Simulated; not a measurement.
# TbB2Co2, PBE: a self-consistent calculation at fixed positions

Program: an electronic-structure code (development build), plane waves with its own PAW datasets. The cell is a known structure type with other elements put in, at an estimated volume. It was generated, and needn't be a real material.

## Input

Lengths are in Å, energies in eV and positions fractional. Keys for the starting density, mixing and convergence are left out.

```yaml
crystal:
  lattice:
    - [0.0, 3.651651, 0.0]
    - [3.651651, 0.0, 0.0]
    - [1.825826, 1.825826, -4.624746]
  atoms:
    - { symbol: Tb, position: [0.0, 0.0, 0.0] }
    - { symbol: B, position: [0.3728, 0.3728, 0.2544] }
    - { symbol: B, position: [0.6272, 0.6272, 0.7456] }
    - { symbol: Co, position: [0.75, 0.25, 0.5] }
    - { symbol: Co, position: [0.25, 0.75, 0.5] }
kpoints:
  mp_grid: { grid: [5, 5, 4], shift: [0.5, 0.5, 0.5] }
magnetization:
  spin_polarized: false
scf:
  occupations: { method: methfessel_paxton, width: 0.1503 }
  lower_state_search: "off"
hamiltonian:
  pseudopotentials: { kind: paw }
  xc: pbe
basis:
  ecutwfc: 420
```

## Result

- Free energy: -20504.3230 eV per cell, -4100.8646 eV per atom (its zero depends on the PAW datasets)
- Energy extrapolated to zero smearing: -20504.2901 eV per cell
- Valence electrons: 59
- k-points at the start of the run: 30
- Spin: not polarised

Electrons near each atom are the smooth valence density's integral over a sphere (radii in Å: Tb 1.40, B 1.15, Co 1.39). The spheres may overlap, only waves up to 11 Å⁻¹ are summed, and the values aren't ionic charges.

| Atom | Electrons |
|---|---|
| Tb 1 | 16.93 |
| B 2 | 2.71 |
| B 3 | 2.71 |
| Co 4 | 17.13 |
| Co 5 | 17.13 |

Long-wave Fourier components of the smooth valence density, as its integral over the cell times exp(-iG·r), in electrons:

| h k l | d, Å | Re | Im |
|---|---|---|---|
| 0 0 1 | 4.625 | -14.8 | 0.00 |
| 0 1 0 | 3.397 | 10.5 | 0.00 |
| 0 1 1 | 3.397 | 10.5 | 0.00 |
| 1 0 0 | 3.397 | 10.5 | 0.00 |
| 1 0 1 | 3.397 | 10.5 | 0.00 |
| 1 1 1 | 2.582 | -10.8 | 0.00 |
| 1 -1 0 | 2.582 | -10.8 | 0.00 |
| 0 1 -1 | 2.356 | 10.5 | 0.00 |
| 1 0 -1 | 2.356 | 10.5 | 0.00 |
| 0 1 2 | 2.356 | 10.5 | 0.00 |
| 1 0 2 | 2.356 | 10.5 | 0.00 |
| 0 0 2 | 2.312 | 28.8 | 0.00 |
| 1 1 0 | 2.255 | 29.8 | 0.00 |
| 1 1 2 | 2.255 | 29.8 | 0.00 |

A later search on this cell and these settings reached a state 1.3 meV per atom lower, so the state above isn't the ground state.
